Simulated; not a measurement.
# V2, r2SCAN +U: a self-consistent calculation at fixed positions

Program: an electronic-structure code (development build), plane waves with its own PAW datasets. The cell is a known structure type with other elements put in, at an estimated volume. It was generated, and needn't be a real material.

## Input

Lengths are in Å, energies in eV and positions fractional. Keys for the starting density, mixing and convergence are left out.

```yaml
crystal:
  lattice:
    - [0.0, 0.0, 3.046238]
    - [3.046238, 0.0, 0.0]
    - [0.0, 3.046238, 0.0]
  atoms:
    - { symbol: V, position: [0.0, 0.0, 0.0], spin: 2.0 }
    - { symbol: V, position: [0.5, 0.5, 0.5], spin: -2.0 }
kpoints:
  mp_grid: { grid: [6, 6, 6], shift: [0.0, 0.0, 0.0] }
magnetization:
  spin_polarized: true
scf:
  occupations: { method: fermi_dirac }
hamiltonian:
  pseudopotentials: { kind: paw }
  xc: r2scan
  hubbard:
    projectors: all-electron-ortho-atomic
    sites: [{ species: V, l: d, u_eff: 4.2 }]
basis:
  ecutwfc: 500
```

## Result

- Free energy: -5827.3221 eV per cell, -2913.6611 eV per atom (its zero depends on the PAW datasets)
- Energy extrapolated to zero smearing: -5827.3066 eV per cell
- Valence electrons: 26
- k-points at the start of the run: 112 (the crystal's symmetry wasn't imposed)
- Spin: collinear
- Total spin moment of the cell: about -0.6 μB

Electrons near each atom are the smooth valence density's integral over a sphere (radii in Å: V 1.40). The spheres may overlap, only waves up to 11 Å⁻¹ are summed, and the values aren't ionic charges. The spin moments are the program's own, from other spheres that don't overlap.

| Atom | Electrons | Spin moment, μB |
|---|---|---|
| V 1 | 12.40 | 2.37 |
| V 2 | 12.46 | -2.79 |

Long-wave Fourier components of the smooth valence density, as its integral over the cell times exp(-iG·r), in electrons:

| h k l | d, Å | Re | Im |
|---|---|---|---|
| 1 0 0 | 3.046 | -0.10 | 0.00 |
| 0 1 1 | 2.154 | 12.6 | 0.00 |
| 0 1 -1 | 2.154 | 12.6 | 0.00 |
| 1 0 1 | 2.154 | 12.5 | 0.00 |
| 1 0 -1 | 2.154 | 12.5 | 0.00 |
| 1 1 0 | 2.154 | 12.5 | 0.00 |
| 1 -1 0 | 2.154 | 12.5 | 0.00 |
| 1 1 1 | 1.759 | -0.06 | 0.00 |
| 1 1 -1 | 1.759 | -0.06 | 0.00 |
| 1 -1 1 | 1.759 | -0.06 | 0.00 |
| 1 -1 -1 | 1.759 | -0.06 | 0.00 |
| 0 0 2 | 1.523 | 7.90 | 0.00 |
| 0 2 0 | 1.523 | 7.90 | 0.00 |
| 2 0 0 | 1.523 | 7.57 | 0.00 |

This state isn't known to be the ground state.
